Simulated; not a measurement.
# Cr4V2Ge4, a composed functional: a self-consistent calculation at fixed positions

Program: an electronic-structure code (development build), plane waves with its own PAW datasets. The cell is a known structure type with other elements put in, at an estimated volume. It was generated, and needn't be a real material.

## Input

Lengths are in Å, energies in eV and positions fractional. Keys for the starting density, mixing and convergence are left out.

```yaml
crystal:
  lattice:
    - [3.209817, 0.0, 0.0]
    - [1.604908, -5.220732, 0.0]
    - [0.0, 0.0, -7.871586]
  atoms:
    - { symbol: Cr, position: [0.142, 0.716, 0.931] }
    - { symbol: Cr, position: [0.858, 0.284, 0.431] }
    - { symbol: Cr, position: [0.858, 0.284, 0.069] }
    - { symbol: Cr, position: [0.142, 0.716, 0.569] }
    - { symbol: V, position: [0.406, 0.188, 0.75] }
    - { symbol: V, position: [0.594, 0.812, 0.25] }
    - { symbol: Ge, position: [0.755, 0.49, 0.75] }
    - { symbol: Ge, position: [0.245, 0.51, 0.25] }
    - { symbol: Ge, position: [0.5, 0.0, 0.0] }
    - { symbol: Ge, position: [0.5, 0.0, 0.5] }
kpoints:
  mp_grid: { grid: [4, 2, 2], shift: [0, 0, 0] }
magnetization:
  spin_polarized: false
scf:
  occupations: { method: fermi_dirac, width: 0.1349 }
hamiltonian:
  pseudopotentials: { kind: paw }
  xc:
    exchange: pbe
    correlation: pbe
    exx: { coeff: 0.272, omega: 0.27 }
basis:
  ecutwfc: 420
```

## Result

The hybrid ran on the mesh above. Its free energy and density were then corrected to a 6×4×3 mesh, by adding the change that a PBE run showed between the two meshes.

- Free energy: -36500.5334 eV per cell, -3650.0533 eV per atom (its zero depends on the PAW datasets)
- Valence electrons: 138
- k-points at the start of the run: 12
- Spin: not polarised

Electrons near each atom are the smooth valence density's integral over a sphere (radii in Å: Cr 1.40, V 1.40, Ge 1.40). The spheres may overlap, only waves up to 11 Å⁻¹ are summed, and the values aren't ionic charges.

| Atom | Electrons |
|---|---|
| Cr 1 | 13.75 |
| Cr 2 | 13.75 |
| Cr 3 | 13.75 |
| Cr 4 | 13.75 |
| V 5 | 12.82 |
| V 6 | 12.82 |
| Ge 7 | 13.80 |
| Ge 8 | 13.80 |
| Ge 9 | 14.25 |
| Ge 10 | 14.25 |

Long-wave Fourier components of the smooth valence density, as its integral over the cell times exp(-iG·r), in electrons:

| h k l | d, Å | Re | Im |
|---|---|---|---|
| 0 1 0 | 5.221 | -1.77 | 0.00 |
| 0 1 1 | 4.351 | 1.89 | 0.00 |
| 0 1 -1 | 4.351 | -1.89 | 0.00 |
| 0 0 2 | 3.936 | 8.53 | 0.00 |
| 0 1 2 | 3.143 | 28.0 | 0.00 |
| 0 1 -2 | 3.143 | 28.0 | 0.00 |
| 1 0 0 | 3.068 | -9.21 | 0.00 |
| 1 1 0 | 3.068 | -9.21 | 0.00 |
| 1 0 1 | 2.859 | 2.01 | 0.00 |
| 1 0 -1 | 2.859 | -2.01 | 0.00 |
| 1 1 1 | 2.859 | -2.01 | 0.00 |
| 1 1 -1 | 2.859 | 2.01 | 0.00 |
| 0 2 0 | 2.610 | -6.13 | 0.00 |
| 0 2 1 | 2.478 | 13.4 | 0.00 |

This state isn't known to be the ground state.
